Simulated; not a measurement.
# Cs2Cl2O2H2, PBE: a self-consistent calculation at fixed positions

Program: an electronic-structure code (development build), plane waves with its own PAW datasets. The cell is a known structure type with other elements put in, then strained and with its atoms displaced. It was generated, and needn't be a real material.

## Input

Lengths are in Å, energies in eV and positions fractional. Keys for the starting density, mixing and convergence are left out.

```yaml
crystal:
  lattice:
    - [-0.011036, 4.085995, -0.047364]
    - [5.85207, -2.057964, -0.004571]
    - [-2.255613, 2.124876, -7.271089]
  atoms:
    - { symbol: Cs, position: [0.176563, 0.103701, 0.759193] }
    - { symbol: Cs, position: [0.828407, 0.894705, 0.238947] }
    - { symbol: Cl, position: [0.440093, 0.673511, 0.807564] }
    - { symbol: Cl, position: [0.564642, 0.323761, 0.188567] }
    - { symbol: O, position: [0.196739, 0.803578, 0.407162] }
    - { symbol: O, position: [0.799623, 0.192499, 0.588096] }
    - { symbol: H, position: [0.10389, 0.621208, 0.407033] }
    - { symbol: H, position: [0.895646, 0.370695, 0.586765] }
kpoints:
  mp_grid: { grid: [5, 3, 3], shift: [0.5, 0.5, 0.0] }
magnetization:
  spin_polarized: false
scf:
  occupations: { method: fermi_dirac }
  lower_state_search: "off"
hamiltonian:
  pseudopotentials: { kind: paw }
  xc: pbe
basis:
  ecutwfc: 420
```

## Result

- Free energy: -14668.0053 eV per cell, -1833.5007 eV per atom (its zero depends on the PAW datasets)
- Energy extrapolated to zero smearing: -14667.8279 eV per cell
- Valence electrons: 46
- k-points at the start of the run: 23
- Spin: not polarised

Electrons near each atom are the smooth valence density's integral over a sphere (radii in Å: Cs 1.40, Cl 1.28, O 0.95, H 0.66). The spheres may overlap, only waves up to 11 Å⁻¹ are summed, and the values aren't ionic charges.

| Atom | Electrons |
|---|---|
| Cs 1 | 6.73 |
| Cs 2 | 6.73 |
| Cl 3 | 6.09 |
| Cl 4 | 6.09 |
| O 5 | 5.62 |
| O 6 | 5.64 |
| H 7 | 0.83 |
| H 8 | 0.87 |

Long-wave Fourier components of the smooth valence density, as its integral over the cell times exp(-iG·r), in electrons:

| h k l | d, Å | Re | Im |
|---|---|---|---|
| 0 0 1 | 7.257 | -5.61 | -0.11 |
| 0 1 0 | 5.592 | 7.51 | 0.02 |
| 0 1 -1 | 5.228 | -7.73 | 0.00 |
| 0 1 1 | 3.912 | 0.06 | -0.01 |
| 1 -1 1 | 3.824 | 0.14 | 0.07 |
| 1 0 0 | 3.787 | -0.31 | 0.11 |
| 1 0 1 | 3.641 | -1.07 | -0.30 |
| 0 0 2 | 3.628 | -10.0 | -0.12 |
| 1 -1 0 | 3.602 | -0.70 | -0.13 |
| 0 1 -2 | 3.554 | 11.3 | -0.26 |
| 1 -1 2 | 3.200 | -9.45 | 0.10 |
| 1 0 -1 | 3.131 | -8.82 | 0.24 |
| 0 2 -1 | 2.909 | -8.57 | -0.01 |
| 1 0 2 | 2.897 | 13.8 | 0.45 |

This state isn't known to be the ground state.
